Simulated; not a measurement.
# RbHgSe3, PBE: a self-consistent calculation at fixed positions

Program: an electronic-structure code (development build), plane waves with its own PAW datasets. The cell is a known structure type with other elements put in, at an estimated volume. It was generated, and needn't be a real material.

## Input

Lengths are in Å, energies in eV and positions fractional. Keys for the starting density, mixing and convergence are left out.

```yaml
crystal:
  lattice:
    - [5.084115, 0.0, 0.0]
    - [0.0, 5.084115, 0.0]
    - [0.0, 0.0, 5.084115]
  atoms:
    - { symbol: Rb, position: [0.0, 0.0, 0.0] }
    - { symbol: Hg, position: [0.5, 0.5, 0.5] }
    - { symbol: Se, position: [0.0, 0.5, 0.5] }
    - { symbol: Se, position: [0.5, 0.0, 0.5] }
    - { symbol: Se, position: [0.5, 0.5, 0.0] }
kpoints:
  mp_grid: { grid: [4, 4, 4], shift: [0.0, 0.0, 0.0] }
magnetization:
  spin_polarized: false
scf:
  occupations: { method: fermi_dirac }
  lower_state_search: "off"
hamiltonian:
  pseudopotentials: { kind: paw }
  xc: pbe
basis:
  ecutwfc: 420
```

## Result

- Free energy: -33487.5406 eV per cell, -6697.5081 eV per atom (its zero depends on the PAW datasets)
- Energy extrapolated to zero smearing: -33487.4656 eV per cell
- Valence electrons: 77
- k-points at the start of the run: 10
- Spin: not polarised

Electrons near each atom are the smooth valence density's integral over a sphere (radii in Å: Rb 1.40, Hg 1.40, Se 1.40). The spheres may overlap, only waves up to 11 Å⁻¹ are summed, and the values aren't ionic charges.

| Atom | Electrons |
|---|---|
| Rb 1 | 7.45 |
| Hg 2 | 18.88 |
| Se 3 | 14.95 |
| Se 4 | 14.95 |
| Se 5 | 14.95 |

Long-wave Fourier components of the smooth valence density, as its integral over the cell times exp(-iG·r), in electrons:

| h k l | d, Å | Re | Im |
|---|---|---|---|
| 0 0 1 | 5.084 | -23.7 | 0.00 |
| 0 1 0 | 5.084 | -23.7 | 0.00 |
| 1 0 0 | 5.084 | -23.7 | 0.00 |
| 0 1 1 | 3.595 | 7.07 | 0.00 |
| 0 1 -1 | 3.595 | 7.07 | 0.00 |
| 1 0 1 | 3.595 | 7.07 | 0.00 |
| 1 0 -1 | 3.595 | 7.07 | 0.00 |
| 1 1 0 | 3.595 | 7.07 | 0.00 |
| 1 -1 0 | 3.595 | 7.07 | 0.00 |
| 1 1 1 | 2.935 | 23.9 | 0.00 |
| 1 1 -1 | 2.935 | 23.9 | 0.00 |
| 1 -1 1 | 2.935 | 23.9 | 0.00 |
| 1 -1 -1 | 2.935 | 23.9 | 0.00 |
| 0 0 2 | 2.542 | 42.8 | 0.00 |

This state isn't known to be the ground state.
